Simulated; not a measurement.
# Ag6Te4Rb2, a composed functional: a self-consistent calculation at fixed positions

Program: an electronic-structure code (development build), plane waves with its own PAW datasets. The cell is strained, with displaced atoms. It was generated, and needn't be a real material.

## Input

Lengths are in Å, energies in eV and positions fractional. Keys for the starting density, mixing and convergence are left out.

```yaml
crystal:
  lattice:
    - [-0.012529, 4.706523, 0.004735]
    - [8.848664, -2.37707, -0.021779]
    - [3.633976, -0.018384, -8.465664]
  atoms:
    - { symbol: Ag, position: [0.688064, 0.379296, 0.533993] }
    - { symbol: Ag, position: [0.28173, 0.608904, 0.459785] }
    - { symbol: Te, position: [0.514965, 0.036268, 0.776318] }
    - { symbol: Te, position: [0.466331, 0.951636, 0.238953] }
    - { symbol: Te, position: [0.202032, 0.40054, 0.300055] }
    - { symbol: Te, position: [0.795414, 0.601748, 0.69298] }
    - { symbol: Ag, position: [0.04486, 0.121251, 0.596308] }
    - { symbol: Ag, position: [0.943284, 0.875141, 0.424085] }
    - { symbol: Rb, position: [0.143684, 0.278792, 0.949439] }
    - { symbol: Rb, position: [0.872261, 0.739876, 0.041069] }
    - { symbol: Ag, position: [0.56926, 0.172863, 0.380117] }
    - { symbol: Ag, position: [0.407254, 0.819662, 0.627669] }
kpoints:
  mp_grid: { grid: [4, 3, 2], shift: [0.0, 0.5, 0.0] }
magnetization:
  spin_polarized: false
scf:
  occupations: { method: fermi_dirac, width: 0.1004 }
  lower_state_search: "off"
hamiltonian:
  pseudopotentials: { kind: paw }
  xc: { exchange: { b88: 0.76, slater: 0.24 }, correlation: pbe }
basis:
  ecutwfc: 420
```

## Result

- Free energy: -79631.7829 eV per cell, -6635.9819 eV per atom (its zero depends on the PAW datasets)
- Energy extrapolated to zero smearing: -79631.7769 eV per cell
- Valence electrons: 196
- k-points at the start of the run: 14
- Spin: not polarised

Electrons near each atom are the smooth valence density's integral over a sphere (radii in Å: Ag 1.40, Te 1.40, Rb 1.40). The spheres may overlap, only waves up to 11 Å⁻¹ are summed, and the values aren't ionic charges.

| Atom | Electrons |
|---|---|
| Ag 1 | 17.99 |
| Ag 2 | 18.00 |
| Te 3 | 14.14 |
| Te 4 | 14.14 |
| Te 5 | 14.10 |
| Te 6 | 14.12 |
| Ag 7 | 18.02 |
| Ag 8 | 18.07 |
| Rb 9 | 7.44 |
| Rb 10 | 7.45 |
| Ag 11 | 18.03 |
| Ag 12 | 18.03 |

Long-wave Fourier components of the smooth valence density, as its integral over the cell times exp(-iG·r), in electrons:

| h k l | d, Å | Re | Im |
|---|---|---|---|
| 0 0 1 | 8.458 | -82.3 | 1.98 |
| 0 1 0 | 8.118 | 17.4 | 1.04 |
| 0 1 1 | 7.537 | -6.25 | 1.96 |
| 0 1 -1 | 4.957 | 9.76 | -2.03 |
| 0 1 2 | 4.564 | -2.35 | 0.16 |
| 1 -1 0 | 4.525 | -18.9 | -1.65 |
| 1 0 0 | 4.515 | -15.9 | -3.54 |
| 0 2 1 | 4.403 | 22.8 | -0.15 |
| 0 0 2 | 4.229 | 9.58 | 1.21 |
| 1 -1 -1 | 4.191 | -0.21 | 0.54 |
| 1 0 1 | 4.176 | -9.10 | 1.21 |
| 0 2 0 | 4.059 | 2.83 | 2.15 |
| 1 -1 1 | 3.816 | 16.4 | 3.47 |
| 1 0 -1 | 3.815 | 17.9 | -1.51 |

This state isn't known to be the ground state.
